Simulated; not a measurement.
# O8Ta2In2, PBE: a self-consistent calculation at fixed positions

Program: an electronic-structure code (development build), plane waves with its own PAW datasets. The cell is a slab in vacuum. It was generated, and needn't be a real material.

## Input

Lengths are in Å, energies in eV and positions fractional. Keys for the starting density, mixing and convergence are left out.

```yaml
crystal:
  lattice:
    - [4.971313, 0.0, 0.0]
    - [-0.224553, -5.874576, 0.0]
    - [0.0, 0.0, 19.4626773]
  atoms:
    - { symbol: O, position: [0.550686, 0.127033, 0.58303337] }
    - { symbol: O, position: [0.870804, 0.127794, 0.46933746] }
    - { symbol: O, position: [0.379161, 0.878637, 0.46877583] }
    - { symbol: O, position: [0.028779, 0.86997, 0.58232855] }
    - { symbol: O, position: [0.012211, 0.405623, 0.59626369] }
    - { symbol: O, position: [0.408294, 0.405706, 0.45631549] }
    - { symbol: O, position: [0.912743, 0.605202, 0.45491014] }
    - { symbol: O, position: [0.502876, 0.596752, 0.59701053] }
    - { symbol: Ta, position: [0.241034, 0.682765, 0.40298948] }
    - { symbol: Ta, position: [0.739749, 0.329858, 0.40779801] }
    - { symbol: In, position: [0.185941, 0.173456, 0.52781412] }
    - { symbol: In, position: [0.697988, 0.823503, 0.52647651] }
kpoints:
  mp_grid: { grid: [4, 3, 1], shift: [0.0, 0.5, 0.0] }
magnetization:
  spin_polarized: false
scf:
  occupations: { method: fermi_dirac }
hamiltonian:
  pseudopotentials: { kind: paw }
  xc: pbe
basis:
  ecutwfc: 420
efield:
  axis: 3
  dipole_correction: true
```

## Result

- Free energy: -35582.7040 eV per cell, -2965.2253 eV per atom (its zero depends on the PAW datasets)
- Energy extrapolated to zero smearing: -35582.4708 eV per cell
- Valence electrons: 100
- k-points at the start of the run: 7
- Spin: not polarised

Electrons near each atom are the smooth valence density's integral over a sphere (radii in Å: O 0.95, Ta 1.40, In 1.40). The spheres may overlap, only waves up to 11 Å⁻¹ are summed, and the values aren't ionic charges.

| Atom | Electrons |
|---|---|
| O 1 | 5.38 |
| O 2 | 5.84 |
| O 3 | 5.80 |
| O 4 | 5.47 |
| O 5 | 5.23 |
| O 6 | 5.69 |
| O 7 | 5.73 |
| O 8 | 5.23 |
| Ta 9 | 11.47 |
| Ta 10 | 11.57 |
| In 11 | 11.81 |
| In 12 | 11.92 |

Long-wave Fourier components of the smooth valence density, as its integral over the cell times exp(-iG·r), in electrons:

| h k l | d, Å | Re | Im |
|---|---|---|---|
| 0 0 1 | 19.463 | -89.4 | -2.55 |
| 0 0 2 | 9.731 | 62.2 | 3.32 |
| 0 0 3 | 6.488 | -29.1 | -2.38 |
| 0 1 0 | 5.875 | -2.14 | 0.75 |
| 0 1 1 | 5.624 | 0.30 | 5.88 |
| 0 1 -1 | 5.624 | -0.69 | -6.89 |
| 0 1 2 | 5.029 | 5.26 | -11.2 |
| 0 1 -2 | 5.029 | 6.58 | 11.0 |
| 1 0 0 | 4.968 | 0.72 | 0.76 |
| 0 0 4 | 4.866 | 1.16 | 1.29 |
| 1 0 1 | 4.813 | -1.05 | -0.66 |
| 1 0 -1 | 4.813 | -0.33 | -1.07 |
| 1 0 2 | 4.425 | 1.04 | 0.64 |
| 1 0 -2 | 4.425 | 0.15 | 1.49 |

This state isn't known to be the ground state.
